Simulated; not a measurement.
# ZrS2, r2SCAN: a self-consistent calculation at fixed positions

Program: an electronic-structure code (development build), plane waves with its own PAW datasets. The cell matches entry 5910006 of the Crystallography Open Database, at 1.042 times its volume per atom.

## Input

Lengths are in Å, energies in eV and positions fractional. Keys for the starting density, mixing and convergence are left out.

```yaml
crystal:
  lattice:
    - [3.67954141, 0.0, 0.0]
    - [-1.83977071, 3.18657409, 0.0]
    - [0.0, 0.0, 5.92983947]
  atoms:
    - { symbol: Zr, position: [0.0, 0.0, 0.0] }
    - { symbol: S, position: [0.33333, 0.66667, 0.2492] }
    - { symbol: S, position: [0.66667, 0.33333, 0.7508] }
kpoints:
  mp_grid: { grid: [6, 6, 3], shift: [0.0, 0.0, 0.0] }
magnetization:
  spin_polarized: false
scf:
  occupations: { method: fermi_dirac, width: 0.031 }
  lower_state_search: "off"
hamiltonian:
  pseudopotentials: { kind: paw }
  xc: r2scan
basis:
  ecutwfc: 500
```

## Result

- Free energy: -6012.0160 eV per cell, -2004.0053 eV per atom (its zero depends on the PAW datasets)
- Energy extrapolated to zero smearing: -6012.0160 eV per cell
- Valence electrons: 24
- k-points at the start of the run: 17
- Spin: not polarised

Electrons near each atom are the smooth valence density's integral over a sphere (radii in Å: Zr 1.40, S 1.32). The spheres may overlap, only waves up to 11 Å⁻¹ are summed, and the values aren't ionic charges.

| Atom | Electrons |
|---|---|
| Zr 1 | 9.91 |
| S 2 | 5.40 |
| S 3 | 5.40 |

Long-wave Fourier components of the smooth valence density, as its integral over the cell times exp(-iG·r), in electrons:

| h k l | d, Å | Re | Im |
|---|---|---|---|
| 0 0 1 | 5.930 | 9.58 | 0.00 |
| 0 1 0 | 3.187 | 3.25 | 0.00 |
| 1 0 0 | 3.187 | 3.25 | 0.00 |
| 1 -1 0 | 3.187 | 3.25 | 0.00 |
| 0 0 2 | 2.965 | 0.62 | 0.00 |
| 0 1 1 | 2.807 | 9.35 | 0.00 |
| 0 1 -1 | 2.807 | 1.24 | 0.00 |
| 1 0 1 | 2.807 | 1.24 | 0.00 |
| 1 0 -1 | 2.807 | 9.35 | 0.00 |
| 1 -1 1 | 2.807 | 9.35 | 0.00 |
| 1 -1 -1 | 2.807 | 1.24 | 0.00 |
| 0 1 2 | 2.171 | 5.09 | 0.00 |
| 0 1 -2 | 2.171 | 4.64 | 0.00 |
| 1 0 2 | 2.171 | 4.64 | 0.00 |

This state isn't known to be the ground state.
